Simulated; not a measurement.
# Mo2Ni6, r2SCAN: a self-consistent calculation at fixed positions

Program: an electronic-structure code (development build), plane waves with its own PAW datasets. The cell is a known structure type with other elements put in, then strained and with its atoms displaced. It was generated, and needn't be a real material.

## Input

Lengths are in Å, energies in eV and positions fractional. Keys for the starting density, mixing and convergence are left out.

```yaml
crystal:
  lattice:
    - [2.458655, 4.3489, -0.052891]
    - [-2.668163, 4.46986, -0.008495]
    - [-0.035396, -0.028257, 4.077029]
  atoms:
    - { symbol: Mo, position: [0.318665, 0.341867, 0.264778] }
    - { symbol: Mo, position: [0.650901, 0.660837, 0.759679] }
    - { symbol: Ni, position: [0.844854, 0.806473, 0.2419] }
    - { symbol: Ni, position: [0.160319, 0.665639, 0.745773] }
    - { symbol: Ni, position: [0.333178, 0.841458, 0.243604] }
    - { symbol: Ni, position: [0.17056, 0.159811, 0.775023] }
    - { symbol: Ni, position: [0.822785, 0.343688, 0.240608] }
    - { symbol: Ni, position: [0.656196, 0.176297, 0.759505] }
kpoints:
  mp_grid: { grid: [4, 4, 5], shift: [0.5, 0.0, 0.5] }
magnetization:
  spin_polarized: false
scf:
  occupations: { method: gaussian, width: 0.283 }
  lower_state_search: "off"
hamiltonian:
  pseudopotentials: { kind: paw }
  xc: r2scan
basis:
  ecutwfc: 500
```

## Result

- Free energy: -45006.4842 eV per cell, -5625.8105 eV per atom (its zero depends on the PAW datasets)
- Energy extrapolated to zero smearing: -45006.3171 eV per cell
- Valence electrons: 136
- k-points at the start of the run: 40
- Spin: not polarised

Electrons near each atom are the smooth valence density's integral over a sphere (radii in Å: Mo 1.40, Ni 1.38). The spheres may overlap, only waves up to 11 Å⁻¹ are summed, and the values aren't ionic charges.

| Atom | Electrons |
|---|---|
| Mo 1 | 12.96 |
| Mo 2 | 12.98 |
| Ni 3 | 18.18 |
| Ni 4 | 18.23 |
| Ni 5 | 18.20 |
| Ni 6 | 18.19 |
| Ni 7 | 18.23 |
| Ni 8 | 18.12 |

Long-wave Fourier components of the smooth valence density, as the integral over the cell of the density times exp(-iG·r), in electrons:

| h k l | d, Å | Re | Im |
|---|---|---|---|
| 0 1 0 | 4.522 | 1.45 | 1.20 |
| 1 1 0 | 4.405 | 3.78 | -1.77 |
| 1 0 0 | 4.339 | 4.65 | -1.53 |
| 0 0 1 | 4.076 | 4.90 | -0.13 |
| 0 1 1 | 3.040 | 13.7 | 0.55 |
| 0 1 -1 | 3.015 | -9.87 | -3.36 |
| 1 1 -1 | 3.014 | 11.1 | -5.73 |
| 1 0 -1 | 3.005 | -9.69 | 2.96 |
| 1 1 1 | 2.970 | -11.8 | -0.59 |
| 1 0 1 | 2.938 | 11.5 | -1.01 |
| 1 2 0 | 2.602 | -11.9 | -4.93 |
| 1 -1 0 | 2.561 | -12.5 | -6.82 |
| 2 1 0 | 2.497 | -12.6 | 3.67 |
| 0 2 0 | 2.261 | -39.7 | -0.97 |

This state isn't known to be the ground state. Spin polarisation was switched off, and a magnetic state may lie much lower.
